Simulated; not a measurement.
# Te6Ga5Sn, r2SCAN: a self-consistent calculation at fixed positions

Program: an electronic-structure code (development build), plane waves with its own PAW datasets. The cell is a crystal's, with a point defect. It was generated, and needn't be a real material.

## Input

Lengths are in Å, energies in eV and positions fractional. Keys for the starting density, mixing and convergence are left out.

```yaml
crystal:
  lattice:
    - [0.08829, 4.110575, 0.067397]
    - [9.029618, -1.866841, -0.151031]
    - [-2.582816, -0.22389, -10.395019]
  atoms:
    - { symbol: Te, position: [0.48774, 0.922959, 0.158015] }
    - { symbol: Te, position: [0.518367, 0.082286, 0.812289] }
    - { symbol: Te, position: [0.155911, 0.290439, 0.538492] }
    - { symbol: Te, position: [0.8303, 0.687558, 0.444635] }
    - { symbol: Ga, position: [0.761338, 0.522322, 0.192018] }
    - { symbol: Ga, position: [0.263146, 0.493293, 0.806708] }
    - { symbol: Sn, position: [0.40947, 0.882718, 0.412685] }
    - { symbol: Ga, position: [0.539358, 0.137197, 0.572873] }
    - { symbol: Te, position: [0.150846, 0.34575, 0.174019] }
    - { symbol: Te, position: [0.832091, 0.683603, 0.815211] }
    - { symbol: Ga, position: [0.875769, 0.717122, 0.06867] }
    - { symbol: Ga, position: [0.09104, 0.25916, 0.918021] }
kpoints:
  mp_grid: { grid: [5, 2, 2], shift: [0.5, 0.0, 0.5] }
magnetization:
  spin_polarized: false
scf:
  occupations: { method: gaussian, width: 0.1255 }
  lower_state_search: "off"
hamiltonian:
  pseudopotentials: { kind: paw }
  xc: r2scan
basis:
  ecutwfc: 500
```

## Result

- Free energy: -66961.6707 eV per cell, -5580.1392 eV per atom (its zero depends on the PAW datasets)
- Energy extrapolated to zero smearing: -66961.6471 eV per cell
- Valence electrons: 175
- k-points at the start of the run: 10
- Spin: not polarised

Electrons near each atom are the smooth valence density's integral over a sphere (radii in Å: Te 1.40, Ga 1.40, Sn 1.40). The spheres may overlap, only waves up to 11 Å⁻¹ are summed, and the values aren't ionic charges.

| Atom | Electrons |
|---|---|
| Te 1 | 14.09 |
| Te 2 | 14.13 |
| Te 3 | 14.19 |
| Te 4 | 14.12 |
| Ga 5 | 12.09 |
| Ga 6 | 11.86 |
| Sn 7 | 12.32 |
| Ga 8 | 12.21 |
| Te 9 | 14.21 |
| Te 10 | 14.15 |
| Ga 11 | 11.96 |
| Ga 12 | 11.93 |

Long-wave Fourier components of the smooth valence density, as its integral over the cell times exp(-iG·r), in electrons:

| h k l | d, Å | Re | Im |
|---|---|---|---|
| 0 0 1 | 10.423 | 6.66 | -0.15 |
| 0 1 0 | 8.831 | -7.87 | 0.52 |
| 0 1 -1 | 7.651 | -30.7 | 0.53 |
| 0 1 1 | 6.089 | 6.65 | 6.38 |
| 0 0 2 | 5.212 | -1.29 | 0.55 |
| 0 1 -2 | 5.016 | 26.3 | -3.68 |
| 0 2 -1 | 4.445 | -26.9 | 7.73 |
| 0 2 0 | 4.415 | -18.8 | -5.97 |
| 0 1 2 | 4.099 | -2.09 | -2.20 |
| 1 0 0 | 4.029 | -1.04 | 0.42 |
| 1 -1 0 | 3.970 | -1.09 | -2.70 |
| 1 0 -1 | 3.870 | 6.05 | 6.02 |
| 0 2 -2 | 3.825 | -54.7 | 3.12 |
| 0 2 1 | 3.769 | 41.1 | -2.36 |

This state isn't known to be the ground state.
